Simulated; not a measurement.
# WTe2, PBE: a self-consistent calculation at fixed positions

Program: an electronic-structure code (development build), plane waves with its own PAW datasets. The cell is a known structure type with other elements put in, then strained and with its atoms displaced. It was generated, and needn't be a real material.

## Input

Lengths are in Å, energies in eV and positions fractional. Keys for the starting density, mixing and convergence are left out.

```yaml
crystal:
  lattice:
    - [3.86644, -0.001325, -0.00199]
    - [-1.934368, 3.347256, 0.001331]
    - [-0.003448, 0.000671, 6.702664]
  atoms:
    - { symbol: W, position: [0.993257, 0.989467, 0.019319] }
    - { symbol: Te, position: [0.319749, 0.669183, 0.252898] }
    - { symbol: Te, position: [0.661596, 0.322231, 0.750748] }
kpoints:
  mp_grid: { grid: [5, 5, 3], shift: [0.0, 0.0, 0.0] }
magnetization:
  spin_polarized: false
scf:
  occupations: { method: fermi_dirac }
  lower_state_search: "off"
hamiltonian:
  pseudopotentials: { kind: paw }
  xc: pbe
basis:
  ecutwfc: 420
```

## Result

- Free energy: -24343.9716 eV per cell, -8114.6572 eV per atom (its zero depends on the PAW datasets)
- Energy extrapolated to zero smearing: -24343.9420 eV per cell
- Valence electrons: 46
- k-points at the start of the run: 38
- Spin: not polarised

Electrons near each atom are the smooth valence density's integral over a sphere (radii in Å: W 1.40, Te 1.40). The spheres may overlap, only waves up to 11 Å⁻¹ are summed, and the values aren't ionic charges.

| Atom | Electrons |
|---|---|
| W 1 | 12.24 |
| Te 2 | 14.21 |
| Te 3 | 14.08 |

Long-wave Fourier components of the smooth valence density, as its integral over the cell times exp(-iG·r), in electrons:

| h k l | d, Å | Re | Im |
|---|---|---|---|
| 0 0 1 | 6.703 | 11.8 | -1.46 |
| 0 0 2 | 3.351 | -12.6 | -1.48 |
| 1 -1 0 | 3.349 | -3.24 | -0.55 |
| 1 0 0 | 3.347 | -1.55 | -0.24 |
| 0 1 0 | 3.347 | -1.29 | 0.31 |
| 1 -1 -1 | 2.997 | -8.22 | 0.04 |
| 1 0 -1 | 2.995 | 23.6 | 2.34 |
| 1 -1 1 | 2.995 | 22.7 | -0.75 |
| 0 1 1 | 2.994 | 23.9 | -0.14 |
| 0 1 -1 | 2.994 | -9.40 | 0.74 |
| 1 0 1 | 2.994 | -9.14 | -1.36 |
| 1 -1 -2 | 2.370 | 13.5 | 1.59 |
| 1 0 -2 | 2.369 | 11.8 | 2.04 |
| 0 1 2 | 2.368 | 11.7 | -0.92 |

This state isn't known to be the ground state.
